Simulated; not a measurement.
# Sc2Zn2Sn2, r2SCAN: a self-consistent calculation at fixed positions

Program: an electronic-structure code (development build), plane waves with its own PAW datasets. The cell is a known structure type with other elements put in, then strained and with its atoms displaced. It was generated, and needn't be a real material.

## Input

Lengths are in Å, energies in eV and positions fractional. Keys for the starting density, mixing and convergence are left out.

```yaml
crystal:
  lattice:
    - [2.241929, 3.928173, -0.13139]
    - [-2.380465, 4.008157, -0.151856]
    - [0.032912, -0.262974, 7.339705]
  atoms:
    - { symbol: Sc, position: [0.012983, 0.014628, 0.276543] }
    - { symbol: Sc, position: [0.05211, 0.918647, 0.709748] }
    - { symbol: Zn, position: [0.246368, 0.36499, 0.058672] }
    - { symbol: Zn, position: [0.663954, 0.737944, 0.552326] }
    - { symbol: Sn, position: [0.347035, 0.282017, 0.505987] }
    - { symbol: Sn, position: [0.647286, 0.679418, 0.999818] }
kpoints:
  mp_grid: { grid: [5, 5, 3], shift: [0.0, 0.0, 0.5] }
magnetization:
  spin_polarized: false
scf:
  occupations: { method: fermi_dirac }
  lower_state_search: "off"
hamiltonian:
  pseudopotentials: { kind: paw }
  xc: r2scan
basis:
  ecutwfc: 500
```

## Result

- Free energy: -23010.3705 eV per cell, -3835.0618 eV per atom (its zero depends on the PAW datasets)
- Energy extrapolated to zero smearing: -23010.3163 eV per cell
- Valence electrons: 74
- k-points at the start of the run: 38
- Spin: not polarised

Electrons near each atom are the smooth valence density's integral over a sphere (radii in Å: Sc 1.40, Zn 1.40, Sn 1.40). The spheres may overlap, only waves up to 11 Å⁻¹ are summed, and the values aren't ionic charges.

| Atom | Electrons |
|---|---|
| Sc 1 | 9.37 |
| Sc 2 | 9.49 |
| Zn 3 | 11.32 |
| Zn 4 | 11.59 |
| Sn 5 | 12.55 |
| Sn 6 | 12.33 |

Long-wave Fourier components of the smooth valence density, as its integral over the cell times exp(-iG·r), in electrons:

| h k l | d, Å | Re | Im |
|---|---|---|---|
| 0 0 1 | 7.325 | -4.24 | -0.09 |
| 0 1 0 | 4.051 | 1.00 | 4.76 |
| 1 1 0 | 3.959 | -11.7 | -0.88 |
| 1 0 0 | 3.932 | -1.64 | -4.72 |
| 0 0 2 | 3.663 | 20.1 | -13.9 |
| 0 1 -1 | 3.611 | -0.79 | 0.86 |
| 1 1 -1 | 3.591 | -1.42 | -4.46 |
| 1 0 -1 | 3.508 | 5.41 | 2.04 |
| 0 1 1 | 3.483 | -19.0 | 2.48 |
| 1 0 1 | 3.423 | -2.42 | -2.63 |
| 1 1 1 | 3.384 | 0.77 | -4.61 |
| 1 1 -2 | 2.789 | -31.0 | -8.73 |
| 0 1 -2 | 2.776 | -20.9 | -4.17 |
| 1 0 -2 | 2.720 | -19.5 | -0.46 |

This state isn't known to be the ground state.
